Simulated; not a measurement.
# Cs2Ho2Cd2Te6, PBE: a self-consistent calculation at fixed positions

Program: an electronic-structure code (development build), plane waves with its own PAW datasets. The cell is a slab in vacuum. It was generated, and needn't be a real material.

## Input

Lengths are in Å, energies in eV and positions fractional. Keys for the starting density, mixing and convergence are left out.

```yaml
crystal:
  lattice:
    - [8.475986, 0.0, 0.0]
    - [-0.144537, 11.506046, 0.0]
    - [0.0, 0.0, 14.91057]
  atoms:
    - { symbol: Cs, position: [0.516427, 0.743543, 0.020268] }
    - { symbol: Cs, position: [0.572633, 0.247026, 0.165721] }
    - { symbol: Ho, position: [0.020148, 0.48633, 0.089979] }
    - { symbol: Ho, position: [0.052807, 0.999746, 0.084716] }
    - { symbol: Cd, position: [0.048361, 0.238431, 0.239368] }
    - { symbol: Cd, position: [0.165846, 0.758837, 0.223591] }
    - { symbol: Te, position: [0.854262, 0.444819, 0.265472] }
    - { symbol: Te, position: [0.339115, 0.950917, 0.200381] }
    - { symbol: Te, position: [0.341849, 0.549003, 0.187565] }
    - { symbol: Te, position: [0.87039, 0.041116, 0.270681] }
    - { symbol: Te, position: [0.140138, 0.242911, 0.065423] }
    - { symbol: Te, position: [0.915076, 0.756608, 0.105985] }
kpoints:
  mp_grid: { grid: [2, 2, 1], shift: [0.0, 0.0, 0.0] }
magnetization:
  spin_polarized: false
scf:
  occupations: { method: fermi_dirac }
  lower_state_search: "off"
hamiltonian:
  pseudopotentials: { kind: paw }
  xc: pbe
basis:
  ecutwfc: 420
```

## Result

- Free energy: -92371.0475 eV per cell, -7697.5873 eV per atom (its zero depends on the PAW datasets)
- Energy extrapolated to zero smearing: -92370.2314 eV per cell
- Valence electrons: 196
- k-points at the start of the run: 4
- Spin: not polarised

Electrons near each atom are the smooth valence density's integral over a sphere (radii in Å: Cs 1.40, Ho 1.40, Cd 1.40, Te 1.40). The spheres may overlap, only waves up to 11 Å⁻¹ are summed, and the values aren't ionic charges.

| Atom | Electrons |
|---|---|
| Cs 1 | 6.68 |
| Cs 2 | 6.68 |
| Ho 3 | 18.87 |
| Ho 4 | 18.91 |
| Cd 5 | 18.71 |
| Cd 6 | 18.70 |
| Te 7 | 14.07 |
| Te 8 | 14.13 |
| Te 9 | 14.08 |
| Te 10 | 14.05 |
| Te 11 | 14.23 |
| Te 12 | 14.17 |

Long-wave Fourier components of the smooth valence density, as its integral over the cell times exp(-iG·r), in electrons:

| h k l | d, Å | Re | Im |
|---|---|---|---|
| 0 0 1 | 14.911 | 85.7 | -145 |
| 0 1 0 | 11.506 | 4.08 | -1.54 |
| 0 1 1 | 9.109 | -3.75 | 3.04 |
| 0 1 -1 | 9.109 | 3.63 | 9.71 |
| 1 0 0 | 8.475 | 76.5 | -32.9 |
| 0 0 2 | 7.455 | -52.3 | -88.1 |
| 1 0 1 | 7.368 | 10.9 | -78.6 |
| 1 0 -1 | 7.368 | 58.3 | 31.3 |
| 1 -1 0 | 6.865 | -4.32 | 11.6 |
| 1 1 0 | 6.783 | 11.4 | -23.3 |
| 0 1 2 | 6.257 | 6.30 | 6.83 |
| 0 1 -2 | 6.257 | -11.1 | 3.84 |
| 1 -1 1 | 6.236 | 18.4 | 15.3 |
| 1 -1 -1 | 6.236 | 5.51 | -13.1 |

This state isn't known to be the ground state.
